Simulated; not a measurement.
# Cr3AlGa4, ωPBEh: a self-consistent calculation at fixed positions

Program: an electronic-structure code (development build), plane waves with its own PAW datasets. The cell is a known structure type with other elements put in, at an estimated volume. It was generated, and needn't be a real material.

## Input

Lengths are in Å, energies in eV and positions fractional. Keys for the starting density, mixing and convergence are left out.

```yaml
crystal:
  lattice:
    - [3.445646, 0.0, 0.0]
    - [0.0, 9.261618, 0.0]
    - [0.0, 0.0, 3.42252]
  atoms:
    - { symbol: Cr, position: [0.0, 0.312, 0.0] }
    - { symbol: Cr, position: [0.0, 0.688, 0.0] }
    - { symbol: Al, position: [0.5, 0.5, 0.5] }
    - { symbol: Ga, position: [0.5, 0.212, 0.5] }
    - { symbol: Ga, position: [0.5, 0.788, 0.5] }
    - { symbol: Ga, position: [0.0, 0.106, 0.5] }
    - { symbol: Ga, position: [0.0, 0.894, 0.5] }
    - { symbol: Cr, position: [0.5, 0.0, 0.0] }
kpoints:
  mp_grid: { grid: [4, 1, 4], shift: [0, 0, 0] }
magnetization:
  spin_polarized: false
scf:
  occupations: { method: fermi_dirac }
hamiltonian:
  pseudopotentials: { kind: paw }
  xc: wpbeh
basis:
  ecutwfc: 420
```

## Result

The hybrid ran on the mesh above. Its free energy and density were then corrected to a 5×2×5 mesh, by adding the change that a PBE run showed between the two meshes.

- Free energy: -25791.6758 eV per cell, -3223.9595 eV per atom (its zero depends on the PAW datasets)
- Valence electrons: 97
- k-points at the start of the run: 9
- Spin: not polarised

Electrons near each atom are the smooth valence density's integral over a sphere (radii in Å: Cr 1.40, Al 1.40, Ga 1.40). The spheres may overlap, only waves up to 11 Å⁻¹ are summed, and the values aren't ionic charges.

| Atom | Electrons |
|---|---|
| Cr 1 | 13.41 |
| Cr 2 | 13.41 |
| Al 3 | 1.87 |
| Ga 4 | 13.28 |
| Ga 5 | 13.28 |
| Ga 6 | 13.77 |
| Ga 7 | 13.77 |
| Cr 8 | 13.80 |

Long-wave Fourier components of the smooth valence density, as its integral over the cell times exp(-iG·r), in electrons:

| h k l | d, Å | Re | Im |
|---|---|---|---|
| 0 1 0 | 9.262 | 26.0 | 0.00 |
| 0 2 0 | 4.631 | -17.7 | 0.00 |
| 1 0 0 | 3.446 | 9.49 | 0.00 |
| 0 0 1 | 3.422 | -9.16 | 0.00 |
| 1 1 0 | 3.229 | -6.28 | 0.00 |
| 1 -1 0 | 3.229 | -6.28 | 0.00 |
| 0 1 1 | 3.210 | -16.3 | 0.00 |
| 0 1 -1 | 3.210 | -16.3 | 0.00 |
| 0 3 0 | 3.087 | 6.76 | 0.00 |
| 1 2 0 | 2.764 | -2.17 | 0.00 |
| 1 -2 0 | 2.764 | -2.17 | 0.00 |
| 0 2 1 | 2.752 | 7.37 | 0.00 |
| 0 2 -1 | 2.752 | 7.37 | 0.00 |
| 1 0 1 | 2.428 | 7.86 | 0.00 |

This state isn't known to be the ground state.
